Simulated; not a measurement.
# MnF3K, r2SCAN +U: a self-consistent calculation at fixed positions

Program: an electronic-structure code (development build), plane waves with its own PAW datasets. The cell is a known structure type with other elements put in, at an estimated volume. It was generated, and needn't be a real material.

## Input

Lengths are in Å, energies in eV and positions fractional. Keys for the starting density, mixing and convergence are left out.

```yaml
crystal:
  lattice:
    - [4.39437154, 0.0, 0.0]
    - [0.0, 4.39437154, 0.0]
    - [0.0, 0.0, 4.39437154]
  atoms:
    - { symbol: Mn, position: [0.0, 0.0, 0.0], spin: 5.0 }
    - { symbol: F, position: [0.5, 0.0, 0.0] }
    - { symbol: F, position: [0.0, 0.5, 0.0] }
    - { symbol: F, position: [0.0, 0.0, 0.5] }
    - { symbol: K, position: [0.5, 0.5, 0.5] }
kpoints:
  mp_grid: { grid: [4, 4, 4], shift: [0.0, 0.0, 0.0] }
magnetization:
  spin_polarized: true
scf:
  occupations: { method: fermi_dirac }
hamiltonian:
  pseudopotentials: { kind: paw }
  xc: r2scan
  hubbard:
    projectors: all-electron-ortho-atomic
    sites: [{ species: Mn, l: d, u_eff: 6.78 }]
basis:
  ecutwfc: 500
```

## Result

- Free energy: -7881.1069 eV per cell, -1576.2214 eV per atom (its zero depends on the PAW datasets)
- Energy extrapolated to zero smearing: -7881.1069 eV per cell
- Valence electrons: 45
- k-points at the start of the run: 10
- Spin: collinear
- Total spin moment of the cell: about 5.0 μB

Electrons near each atom are the smooth valence density's integral over a sphere (radii in Å: Mn 1.40, F 0.96, K 1.40). The spheres may overlap, only waves up to 11 Å⁻¹ are summed, and the values aren't ionic charges. The spin moments are the program's own, from other spheres that don't overlap.

| Atom | Electrons | Spin moment, μB |
|---|---|---|
| Mn 1 | 13.76 | 4.39 |
| F 2 | 6.73 | 0.03 |
| F 3 | 6.73 | 0.03 |
| F 4 | 6.73 | 0.03 |
| K 5 | 7.78 | 0.00 |

Eigenvalues of the Hubbard occupation matrices (spin up; spin down):

- Mn 1 3d: 1.00 1.00 1.00 1.00 1.00; 0.01 0.01 0.01 0.04 0.04

Long-wave Fourier components of the smooth valence density, as its integral over the cell times exp(-iG·r), in electrons:

| h k l | d, Å | Re | Im |
|---|---|---|---|
| 0 0 1 | 4.394 | 12.0 | 0.00 |
| 0 1 0 | 4.394 | 12.0 | 0.00 |
| 1 0 0 | 4.394 | 12.0 | 0.00 |
| 0 1 1 | 3.107 | 9.98 | 0.00 |
| 0 1 -1 | 3.107 | 9.98 | 0.00 |
| 1 0 1 | 3.107 | 9.98 | 0.00 |
| 1 0 -1 | 3.107 | 9.98 | 0.00 |
| 1 1 0 | 3.107 | 9.98 | 0.00 |
| 1 -1 0 | 3.107 | 9.98 | 0.00 |
| 1 1 1 | 2.537 | -9.92 | 0.00 |
| 1 1 -1 | 2.537 | -9.92 | 0.00 |
| 1 -1 1 | 2.537 | -9.92 | 0.00 |
| 1 -1 -1 | 2.537 | -9.92 | 0.00 |
| 0 0 2 | 2.197 | 25.1 | 0.00 |

This state isn't known to be the ground state.
